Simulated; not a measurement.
# Co4K4, PBE: a self-consistent calculation at fixed positions

Program: an electronic-structure code (development build), plane waves with its own PAW datasets. The cell is a known structure type with other elements put in, then strained and with its atoms displaced. It was generated, and needn't be a real material.

## Input

Lengths are in Å, energies in eV and positions fractional. Keys for the starting density, mixing and convergence are left out.

```yaml
crystal:
  lattice:
    - [5.919431, -0.03953, -0.013095]
    - [-0.336069, 6.108404, 0.01838]
    - [-1.305368, -1.808559, 5.894887]
  atoms:
    - { symbol: Co, position: [0.195886, 0.11967, 0.293361] }
    - { symbol: Co, position: [0.804297, 0.899579, 0.701033] }
    - { symbol: K, position: [0.675566, 0.795988, 0.176089] }
    - { symbol: K, position: [0.331863, 0.203247, 0.828191] }
    - { symbol: Co, position: [0.890387, 0.313306, 0.043742] }
    - { symbol: Co, position: [0.128825, 0.69781, 0.96018] }
    - { symbol: K, position: [0.286501, 0.657372, 0.494552] }
    - { symbol: K, position: [0.706157, 0.345294, 0.506641] }
kpoints:
  mp_grid: { grid: [3, 3, 3], shift: [0.5, 0.5, 0.0] }
magnetization:
  spin_polarized: false
scf:
  occupations: { method: fermi_dirac }
  lower_state_search: "off"
hamiltonian:
  pseudopotentials: { kind: paw }
  xc: pbe
basis:
  ecutwfc: 420
```

## Result

- Free energy: -26644.5104 eV per cell, -3330.5638 eV per atom (its zero depends on the PAW datasets)
- Energy extrapolated to zero smearing: -26644.0580 eV per cell
- Valence electrons: 104
- k-points at the start of the run: 14
- Spin: not polarised

Electrons near each atom are the smooth valence density's integral over a sphere (radii in Å: Co 1.39, K 1.40). The spheres may overlap, only waves up to 11 Å⁻¹ are summed, and the values aren't ionic charges.

| Atom | Electrons |
|---|---|
| Co 1 | 16.10 |
| Co 2 | 16.09 |
| K 3 | 7.91 |
| K 4 | 7.90 |
| Co 5 | 16.09 |
| Co 6 | 16.06 |
| K 7 | 7.90 |
| K 8 | 7.90 |

Long-wave Fourier components of the smooth valence density, as its integral over the cell times exp(-iG·r), in electrons:

| h k l | d, Å | Re | Im |
|---|---|---|---|
| 0 0 1 | 5.897 | 13.3 | -0.57 |
| 0 1 0 | 5.840 | 9.02 | -0.99 |
| 1 0 0 | 5.745 | 22.6 | -1.31 |
| 0 1 -1 | 4.931 | 6.04 | -1.04 |
| 1 0 -1 | 4.699 | 30.2 | -0.96 |
| 1 -1 0 | 4.379 | -0.57 | 1.67 |
| 1 1 -1 | 3.919 | 29.9 | -3.81 |
| 1 1 0 | 3.861 | 0.32 | 0.01 |
| 1 0 1 | 3.706 | 5.93 | -2.45 |
| 0 1 1 | 3.651 | -20.5 | 1.54 |
| 1 -1 1 | 3.587 | -21.5 | -1.00 |
| 1 -1 -1 | 3.449 | -15.9 | 0.92 |
| 0 1 -2 | 3.009 | -35.4 | 2.09 |
| 0 2 -1 | 2.986 | -5.01 | -2.02 |

This state isn't known to be the ground state.
